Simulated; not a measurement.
# Ru2InSi2, PBE: a self-consistent calculation at fixed positions

Program: an electronic-structure code (development build), plane waves with its own PAW datasets. The cell is a known structure type with other elements put in, then strained and with its atoms displaced. It was generated, and needn't be a real material.

## Input

Lengths are in Å, energies in eV and positions fractional. Keys for the starting density, mixing and convergence are left out.

```yaml
crystal:
  lattice:
    - [-0.049755, 4.020187, -0.035573]
    - [4.058445, -0.049755, -0.014221]
    - [2.021853, 2.029012, -5.035546]
  atoms:
    - { symbol: Ru, position: [0.79561, 0.260885, 0.498083] }
    - { symbol: Ru, position: [0.164812, 0.781414, 0.517489] }
    - { symbol: In, position: [0.023512, 0.010114, 0.990684] }
    - { symbol: Si, position: [0.405721, 0.390609, 0.26236] }
    - { symbol: Si, position: [0.636618, 0.665021, 0.756931] }
kpoints:
  mp_grid: { grid: [5, 5, 4], shift: [0.0, 0.5, 0.5] }
magnetization:
  spin_polarized: false
scf:
  occupations: { method: fermi_dirac }
  lower_state_search: "off"
hamiltonian:
  pseudopotentials: { kind: paw }
  xc: pbe
basis:
  ecutwfc: 420
```

## Result

- Free energy: -18626.0304 eV per cell, -3725.2061 eV per atom (its zero depends on the PAW datasets)
- Energy extrapolated to zero smearing: -18625.9873 eV per cell
- Valence electrons: 53
- k-points at the start of the run: 50
- Spin: not polarised

Electrons near each atom are the smooth valence density's integral over a sphere (radii in Å: Ru 1.40, In 1.40, Si 1.40). The spheres may overlap, only waves up to 11 Å⁻¹ are summed, and the values aren't ionic charges.

| Atom | Electrons |
|---|---|
| Ru 1 | 15.63 |
| Ru 2 | 15.73 |
| In 3 | 11.33 |
| Si 4 | 3.92 |
| Si 5 | 4.39 |

Long-wave Fourier components of the smooth valence density, as its integral over the cell times exp(-iG·r), in electrons:

| h k l | d, Å | Re | Im |
|---|---|---|---|
| 0 0 1 | 5.010 | -16.1 | 1.91 |
| 0 1 1 | 3.770 | 3.43 | 1.10 |
| 1 0 1 | 3.753 | -1.32 | -0.95 |
| 0 1 0 | 3.751 | 8.08 | -0.34 |
| 1 0 0 | 3.707 | 15.3 | 0.20 |
| 1 -1 0 | 2.891 | -6.88 | -4.82 |
| 1 1 1 | 2.821 | -8.82 | -0.80 |
| 1 0 2 | 2.591 | 12.3 | -0.37 |
| 0 1 2 | 2.588 | 10.4 | -0.61 |
| 0 1 -1 | 2.570 | 7.35 | -0.93 |
| 1 0 -1 | 2.547 | -0.21 | -2.72 |
| 1 -1 1 | 2.512 | 20.5 | 2.90 |
| 0 0 2 | 2.505 | 20.9 | -0.71 |
| 1 -1 -1 | 2.496 | 19.2 | 3.27 |

This state isn't known to be the ground state.
